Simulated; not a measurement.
# BaNbO3, a composed functional: a self-consistent calculation at fixed positions

Program: an electronic-structure code (development build), plane waves with its own PAW datasets. The cell is a known structure type with other elements put in, then strained and with its atoms displaced. It was generated, and needn't be a real material.

## Input

Lengths are in Å, energies in eV and positions fractional. Keys for the starting density, mixing and convergence are left out.

```yaml
crystal:
  lattice:
    - [-3.838194, 0.020327, 0.074759]
    - [-0.038956, -2.938065, 3.005084]
    - [-0.067915, 2.826248, 2.893648]
  atoms:
    - { symbol: Ba, position: [0.957399, 0.997204, 0.033102] }
    - { symbol: Nb, position: [0.4584, 0.52724, 0.46517], spin: 1.0 }
    - { symbol: O, position: [0.0069, 0.440229, 0.495929] }
    - { symbol: O, position: [0.498368, 0.991901, 0.500863] }
    - { symbol: O, position: [0.5586, 0.547284, 0.035627] }
kpoints:
  mp_grid: { grid: [5, 4, 5], shift: [0, 0, 0] }
magnetization:
  spin_polarized: true
scf:
  occupations: { method: fermi_dirac }
hamiltonian:
  pseudopotentials: { kind: paw }
  xc:
    exchange: hjs_pbesol
    correlation: pbesol
    exx: { coeff: 0.168, omega: 0.292 }
basis:
  ecutwfc: 420
```

## Result

- Free energy: -12079.8224 eV per cell, -2415.9645 eV per atom (its zero depends on the PAW datasets)
- Energy extrapolated to zero smearing: -12079.7943 eV per cell
- Valence electrons: 41
- k-points at the start of the run: 51
- Spin: collinear
- Total spin moment of the cell: about 0.2 μB

Electrons near each atom are the smooth valence density's integral over a sphere (radii in Å: Ba 1.40, Nb 1.40, O 0.95). The spheres may overlap, only waves up to 11 Å⁻¹ are summed, and the values aren't ionic charges. The spin moments are the program's own, from other spheres that don't overlap.

| Atom | Electrons | Spin moment, μB |
|---|---|---|
| Ba 1 | 7.50 | 0.00 |
| Nb 2 | 12.66 | 0.06 |
| O 3 | 5.88 | 0.00 |
| O 4 | 5.75 | 0.01 |
| O 5 | 5.87 | 0.00 |

Long-wave Fourier components of the smooth valence density, as the integral over the cell of the density times exp(-iG·r), in electrons:

| h k l | d, Å | Re | Im |
|---|---|---|---|
| 0 1 0 | 4.201 | -7.83 | 1.50 |
| 0 0 1 | 4.042 | -8.61 | -4.26 |
| 1 0 0 | 3.836 | -8.07 | 0.72 |
| 0 1 1 | 2.946 | 5.62 | 3.48 |
| 0 1 -1 | 2.880 | 4.36 | -0.18 |
| 1 1 0 | 2.860 | 4.33 | -2.96 |
| 1 0 1 | 2.831 | 5.05 | 5.68 |
| 1 -1 0 | 2.807 | 4.60 | 5.02 |
| 1 0 -1 | 2.736 | 4.44 | 2.54 |
| 1 1 1 | 2.381 | 6.80 | -2.82 |
| 1 -1 1 | 2.316 | 8.49 | -5.56 |
| 1 -1 -1 | 2.295 | 7.34 | -1.40 |
| 1 1 -1 | 2.291 | 7.10 | 1.20 |
| 0 2 0 | 2.100 | 13.3 | -0.57 |

This state isn't known to be the ground state.
